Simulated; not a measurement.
# Tl2HgGeAu4, PBE0: a self-consistent calculation at fixed positions

Program: an electronic-structure code (development build), plane waves with its own PAW datasets. The cell is a known structure type with other elements put in, then strained and with its atoms displaced. It was generated, and needn't be a real material.

## Input

Lengths are in Å, energies in eV and positions fractional. Keys for the starting density, mixing and convergence are left out.

```yaml
crystal:
  lattice:
    - [-3.806575, 3.662314, 3.230989]
    - [3.697971, -3.712371, 3.161769]
    - [3.874845, 3.780642, -3.290173]
  atoms:
    - { symbol: Tl, position: [0.463206, 0.066587, 0.553142] }
    - { symbol: Tl, position: [0.019128, 0.496891, 0.517415] }
    - { symbol: Hg, position: [0.49377, 0.472606, 0.968689] }
    - { symbol: Ge, position: [0.0103, 0.994468, 0.023246] }
    - { symbol: Au, position: [0.371692, 0.342737, 0.339604] }
    - { symbol: Au, position: [0.588267, 0.893846, 0.907621] }
    - { symbol: Au, position: [0.065926, 0.081406, 0.67389] }
    - { symbol: Au, position: [0.968729, 0.612631, 0.013913] }
kpoints:
  mp_grid: { grid: [2, 2, 2], shift: [0, 0, 0] }
magnetization:
  spin_polarized: false
scf:
  occupations: { method: fermi_dirac }
hamiltonian:
  pseudopotentials: { kind: paw }
  xc: pbe0
basis:
  ecutwfc: 420
```

## Result

The hybrid ran on the mesh above. Its free energy and density were then corrected to a 4×4×4 mesh, by adding the change that a PBE run showed between the two meshes.

- Free energy: -93590.3780 eV per cell, -11698.7972 eV per atom (its zero depends on the PAW datasets)
- Valence electrons: 136
- k-points at the start of the run: 8
- Spin: not polarised

Electrons near each atom are the smooth valence density's integral over a sphere (radii in Å: Tl 1.40, Hg 1.40, Ge 1.40, Au 1.40). The spheres may overlap, only waves up to 11 Å⁻¹ are summed, and the values aren't ionic charges.

| Atom | Electrons |
|---|---|
| Tl 1 | 11.40 |
| Tl 2 | 11.26 |
| Hg 3 | 19.05 |
| Ge 4 | 14.21 |
| Au 5 | 18.19 |
| Au 6 | 18.09 |
| Au 7 | 18.13 |
| Au 8 | 18.04 |

Long-wave Fourier components of the smooth valence density, as its integral over the cell times exp(-iG·r), in electrons:

| h k l | d, Å | Re | Im |
|---|---|---|---|
| 0 0 1 | 5.354 | 22.1 | 14.2 |
| 1 -1 0 | 5.260 | 26.7 | -7.11 |
| 1 0 -1 | 4.965 | 5.53 | 14.7 |
| 0 1 -1 | 4.885 | 0.57 | 6.22 |
| 1 0 0 | 4.811 | 1.11 | -11.1 |
| 0 1 0 | 4.803 | 0.27 | -7.46 |
| 1 -1 -1 | 3.784 | 23.3 | 4.42 |
| 1 -1 1 | 3.721 | 3.92 | -1.50 |
| 1 1 -1 | 3.195 | -5.44 | 2.37 |
| 1 0 -2 | 3.047 | 6.46 | 40.6 |
| 0 1 -2 | 3.012 | -10.2 | 28.2 |
| 2 -1 -1 | 2.995 | -8.12 | -35.7 |
| 0 1 1 | 2.955 | -9.05 | 39.8 |
| 2 -1 0 | 2.944 | -11.0 | -25.5 |

This state isn't known to be the ground state.
